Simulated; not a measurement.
# F6SnK2, PBE: a self-consistent calculation at fixed positions

Program: an electronic-structure code (development build), plane waves with its own PAW datasets. The cell is a known structure type with other elements put in, then strained and with its atoms displaced. It was generated, and needn't be a real material.

## Input

Lengths are in Å, energies in eV and positions fractional. Keys for the starting density, mixing and convergence are left out.

```yaml
crystal:
  lattice:
    - [5.919418, 0.029393, 0.073034]
    - [-2.934254, 5.193978, -0.054228]
    - [0.058833, -0.016475, 4.738379]
  atoms:
    - { symbol: F, position: [0.128451, 0.844934, 0.234473] }
    - { symbol: F, position: [0.159917, 0.303545, 0.263224] }
    - { symbol: F, position: [0.700583, 0.857082, 0.274271] }
    - { symbol: F, position: [0.845081, 0.152887, 0.747645] }
    - { symbol: F, position: [0.307604, 0.150307, 0.757268] }
    - { symbol: F, position: [0.847284, 0.690638, 0.730619] }
    - { symbol: Sn, position: [0.976285, 0.996162, 0.99576] }
    - { symbol: K, position: [0.333488, 0.678679, 0.717506] }
    - { symbol: K, position: [0.683955, 0.342094, 0.254566] }
kpoints:
  mp_grid: { grid: [4, 4, 4], shift: [0.5, 0.5, 0.0] }
magnetization:
  spin_polarized: false
scf:
  occupations: { method: fermi_dirac }
  lower_state_search: "off"
hamiltonian:
  pseudopotentials: { kind: paw }
  xc: pbe
basis:
  ecutwfc: 420
```

## Result

- Free energy: -13957.1281 eV per cell, -1550.7920 eV per atom (its zero depends on the PAW datasets)
- Energy extrapolated to zero smearing: -13957.1281 eV per cell
- Valence electrons: 74
- k-points at the start of the run: 32
- Spin: not polarised

Electrons near each atom are the smooth valence density's integral over a sphere (radii in Å: F 0.96, Sn 1.40, K 1.40). The spheres may overlap, only waves up to 11 Å⁻¹ are summed, and the values aren't ionic charges.

| Atom | Electrons |
|---|---|
| F 1 | 6.74 |
| F 2 | 6.70 |
| F 3 | 6.74 |
| F 4 | 6.74 |
| F 5 | 6.70 |
| F 6 | 6.71 |
| Sn 7 | 12.99 |
| K 8 | 7.80 |
| K 9 | 7.80 |

Long-wave Fourier components of the smooth valence density, as its integral over the cell times exp(-iG·r), in electrons:

| h k l | d, Å | Re | Im |
|---|---|---|---|
| 0 1 0 | 5.208 | 14.9 | 0.47 |
| 1 0 0 | 5.168 | 15.7 | 2.52 |
| 1 -1 0 | 5.124 | 14.3 | 0.59 |
| 0 0 1 | 4.737 | 7.47 | 0.20 |
| 1 0 1 | 3.524 | 11.6 | -0.73 |
| 1 -1 1 | 3.522 | 7.09 | -2.18 |
| 0 1 -1 | 3.517 | 11.6 | -1.93 |
| 0 1 1 | 3.492 | 8.00 | -0.62 |
| 1 0 -1 | 3.461 | 7.10 | 1.53 |
| 1 -1 -1 | 3.436 | 9.61 | -0.08 |
| 1 1 0 | 3.008 | 7.69 | 1.73 |
| 1 -2 0 | 2.982 | 7.91 | 1.69 |
| 2 -1 0 | 2.959 | 7.88 | -0.30 |
| 0 2 0 | 2.604 | -11.3 | 0.74 |

This state isn't known to be the ground state.
